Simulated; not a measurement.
# TmN, r2SCAN +U with spin-orbit coupling: a self-consistent calculation at fixed positions

Program: an electronic-structure code (development build), plane waves with its own PAW datasets. The cell is a known structure type with other elements put in, at an estimated volume. It was generated, and needn't be a real material.

## Input

Lengths are in Å, energies in eV and positions fractional. Keys for the starting density, mixing and convergence are left out.

```yaml
crystal:
  lattice:
    - [0.0, 2.39238595, 2.39238595]
    - [2.39238595, 0.0, 2.39238595]
    - [2.39238595, 2.39238595, 0.0]
  atoms:
    - { symbol: Tm, position: [0.0, 0.0, 0.0] }
    - { symbol: "N", position: [0.5, 0.5, 0.5] }
kpoints:
  mp_grid: { grid: [6, 6, 6], shift: [0.0, 0.0, 0.0] }
magnetization:
  noncollinear: true
  spin_orbit: true
scf:
  occupations: { method: fermi_dirac, width: 0.0682 }
hamiltonian:
  pseudopotentials: { kind: paw_fr }
  xc: r2scan
  hubbard:
    projectors: all-electron-ortho-atomic
    sites: [{ species: Tm, l: f, u: 3.16, j: 0.38 }]
basis:
  ecutwfc: 500
```

## Result

- Free energy: -13286.6559 eV per cell, -6643.3279 eV per atom (its zero depends on the PAW datasets)
- Energy extrapolated to zero smearing: -13286.6492 eV per cell
- Valence electrons: 28
- k-points at the start of the run: 112 (the crystal's symmetry wasn't imposed)
- Spin: spinor wavefunctions, with every site's spin moment under 0.01 μB

Electrons near each atom are the smooth valence density's integral over a sphere (radii in Å: Tm 1.40, N 1.02). The spheres may overlap, only waves up to 11 Å⁻¹ are summed, and the values aren't ionic charges.

| Atom | Electrons |
|---|---|
| Tm 1 | 20.96 |
| N 2 | 4.90 |

Eigenvalues of the Hubbard occupation matrices (spin and orbital together):

- Tm 1 4f: 0.08 0.08 1.00 1.00 1.00 1.00 1.00 1.00 1.00 1.00 1.00 1.00 1.00 1.00

Long-wave Fourier components of the smooth valence density, as its integral over the cell times exp(-iG·r), in electrons:

| h k l | d, Å | Re | Im |
|---|---|---|---|
| 0 0 1 | 2.763 | 11.6 | 0.00 |
| 0 1 0 | 2.763 | 11.6 | 0.00 |
| 1 0 0 | 2.763 | 11.6 | 0.00 |
| 1 1 1 | 2.763 | 11.6 | 0.00 |
| 0 1 1 | 2.392 | 16.3 | 0.00 |
| 1 0 1 | 2.392 | 16.3 | 0.00 |
| 1 1 0 | 2.392 | 16.3 | 0.00 |
| 0 1 -1 | 1.692 | 10.9 | 0.00 |
| 1 0 -1 | 1.692 | 10.9 | 0.00 |
| 1 1 2 | 1.692 | 10.9 | 0.00 |
| 1 2 1 | 1.692 | 10.9 | 0.00 |
| 1 -1 0 | 1.692 | 10.9 | 0.00 |
| 2 1 1 | 1.692 | 10.9 | 0.00 |
| 0 1 2 | 1.443 | 6.73 | 0.00 |

A later search on this cell and these settings reached a lower state, so the state above isn't the ground state. An open f shell has many self-consistent states, and a run often ends in a higher one.
